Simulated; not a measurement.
# NaO2Rh, a composed functional: a self-consistent calculation at fixed positions

Program: an electronic-structure code (development build), plane waves with its own PAW datasets. The cell is strained, with displaced atoms. It was generated, and needn't be a real material.

## Input

Lengths are in Å, energies in eV and positions fractional. Keys for the starting density, mixing and convergence are left out.

```yaml
crystal:
  lattice:
    - [3.194407, 0.053641, -0.035752]
    - [-1.550749, 2.73191, 0.060118]
    - [-0.090717, -1.757634, 5.226705]
  atoms:
    - { symbol: Na, position: [0.939335, 0.967975, 0.018554], spin: 0.0 }
    - { symbol: O, position: [0.231491, 0.472172, 0.698022], spin: 0.0 }
    - { symbol: O, position: [0.77912, 0.538228, 0.303633], spin: 0.0 }
    - { symbol: Rh, position: [0.500749, 0.970553, 0.498649], spin: 1.0 }
kpoints:
  mp_grid: { grid: [4, 4, 2], shift: [0, 0, 0] }
magnetization:
  spin_polarized: true
scf:
  occupations: { method: fermi_dirac }
hamiltonian:
  pseudopotentials: { kind: paw }
  xc: { preset: r2scan0, exx: 0.282 }
basis:
  ecutwfc: 500
```

## Result

The hybrid ran on the mesh above. Its free energy and density were then corrected to a 6×7×4 mesh, by adding the change that an r2SCAN run showed between the two meshes.

- Free energy: -9038.2533 eV per cell, -2259.5633 eV per atom (its zero depends on the PAW datasets)
- Valence electrons: 38
- k-points at the start of the run: 20
- Spin: collinear, with every site's spin moment under 0.01 μB

Electrons near each atom are the smooth valence density's integral over a sphere (radii in Å: Na 1.40, O 0.95, Rh 1.40). The spheres may overlap, only waves up to 11 Å⁻¹ are summed, and the values aren't ionic charges.

| Atom | Electrons |
|---|---|
| Na 1 | 8.44 |
| O 2 | 5.69 |
| O 3 | 5.71 |
| Rh 4 | 16.33 |

Long-wave Fourier components of the smooth valence density, as the integral over the cell of the density times exp(-iG·r), in electrons:

| h k l | d, Å | Re | Im |
|---|---|---|---|
| 0 0 1 | 5.252 | -10.0 | -1.02 |
| 1 0 0 | 2.759 | -2.63 | 2.42 |
| 0 1 -1 | 2.701 | -2.44 | 0.29 |
| 1 -1 0 | 2.699 | -2.72 | 2.95 |
| 1 0 -1 | 2.646 | 6.93 | 3.13 |
| 0 1 0 | 2.628 | 7.40 | 3.27 |
| 0 0 2 | 2.626 | 8.96 | -1.22 |
| 1 -1 1 | 2.546 | 7.48 | -1.20 |
| 1 0 1 | 2.280 | 19.9 | 1.32 |
| 1 -1 -1 | 2.278 | 20.0 | 0.15 |
| 0 1 -2 | 2.226 | 19.1 | 3.56 |
| 0 1 1 | 2.108 | 1.67 | -1.05 |
| 1 0 -2 | 2.100 | 0.40 | 3.28 |
| 1 -1 2 | 2.025 | 2.10 | 0.86 |

This state isn't known to be the ground state.
